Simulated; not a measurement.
# Ni4As4Se4, a composed functional +U: a self-consistent calculation at fixed positions

Program: an electronic-structure code (development build), plane waves with its own PAW datasets. The cell is a slab in vacuum. It was generated, and needn't be a real material.

## Input

Lengths are in Å, energies in eV and positions fractional. Keys for the starting density, mixing and convergence are left out.

```yaml
crystal:
  lattice:
    - [5.873885, 0.0, 0.0]
    - [-0.087869, -5.883379, 0.0]
    - [0.0, 0.0, 22.17962548]
  atoms:
    - { symbol: Ni, position: [0.001554, 0.005896, 0.5147043], spin: 2.0 }
    - { symbol: Ni, position: [0.481743, 0.012732, 0.38575269], spin: 2.0 }
    - { symbol: Ni, position: [0.003606, 0.496211, 0.38323461], spin: 2.0 }
    - { symbol: Ni, position: [0.510419, 0.494006, 0.51445029], spin: 2.0 }
    - { symbol: As, position: [0.613059, 0.616743, 0.41787912] }
    - { symbol: As, position: [0.137199, 0.379069, 0.48370165] }
    - { symbol: As, position: [0.400702, 0.867028, 0.55122676] }
    - { symbol: As, position: [0.889776, 0.118238, 0.6146531] }
    - { symbol: Se, position: [0.359191, 0.381718, 0.6167654] }
    - { symbol: Se, position: [0.886146, 0.596982, 0.55033025] }
    - { symbol: Se, position: [0.619545, 0.134113, 0.48079822] }
    - { symbol: Se, position: [0.136118, 0.878009, 0.42240491] }
kpoints:
  mp_grid: { grid: [3, 3, 1], shift: [0.0, 0.0, 0.0] }
magnetization:
  spin_polarized: true
scf:
  occupations: { method: fermi_dirac }
hamiltonian:
  pseudopotentials: { kind: paw }
  xc:
    exchange: { pbe: { weight: 1.0, kappa: 0.932, mu: 0.1291 } }
    correlation: lyp
  hubbard:
    projectors: all-electron-ortho-atomic
    sites: [{ species: Ni, l: d, u_eff: 3.76 }]
efield:
  axis: 3
  dipole_correction: true
  amplitude: -0.188
basis:
  ecutwfc: 420
```

## Result

- Free energy: -64129.6039 eV per cell, -5344.1337 eV per atom (its zero depends on the PAW datasets)
- Energy extrapolated to zero smearing: -64129.5061 eV per cell
- Valence electrons: 196
- k-points at the start of the run: 5
- Spin: collinear
- Total spin moment of the cell: about 1.7 μB

Electrons near each atom are the smooth valence density's integral over a sphere (radii in Å: Ni 1.38, As 1.40, Se 1.40). The spheres may overlap, only waves up to 11 Å⁻¹ are summed, and the values aren't ionic charges. The spin moments are the program's own, from other spheres that don't overlap.

| Atom | Electrons | Spin moment, μB |
|---|---|---|
| Ni 1 | 17.86 | 0.07 |
| Ni 2 | 17.37 | 0.83 |
| Ni 3 | 17.23 | 0.86 |
| Ni 4 | 18.04 | 0.01 |
| As 5 | 13.84 | -0.03 |
| As 6 | 14.02 | -0.01 |
| As 7 | 13.78 | 0.01 |
| As 8 | 13.55 | -0.02 |
| Se 9 | 14.72 | 0.01 |
| Se 10 | 14.94 | 0.00 |
| Se 11 | 15.11 | 0.00 |
| Se 12 | 15.05 | 0.00 |

Long-wave Fourier components of the smooth valence density, as its integral over the cell times exp(-iG·r), in electrons:

| h k l | d, Å | Re | Im |
|---|---|---|---|
| 0 0 1 | 22.180 | -172 | -8.50 |
| 0 0 2 | 11.090 | 112 | 12.7 |
| 0 0 3 | 7.393 | -42.5 | -10.0 |
| 0 1 0 | 5.883 | -3.36 | -4.53 |
| 1 0 0 | 5.873 | -1.22 | -4.84 |
| 0 1 1 | 5.687 | 15.1 | 1.17 |
| 0 1 -1 | 5.687 | -9.80 | 3.81 |
| 1 0 1 | 5.678 | 0.51 | 4.70 |
| 1 0 -1 | 5.678 | 2.15 | 2.21 |
| 0 0 4 | 5.545 | -6.64 | 0.35 |
| 0 1 2 | 5.197 | -18.2 | 4.14 |
| 0 1 -2 | 5.197 | 16.2 | -0.98 |
| 1 0 2 | 5.190 | 0.31 | -2.43 |
| 1 0 -2 | 5.190 | -3.35 | 2.29 |

This state isn't known to be the ground state.
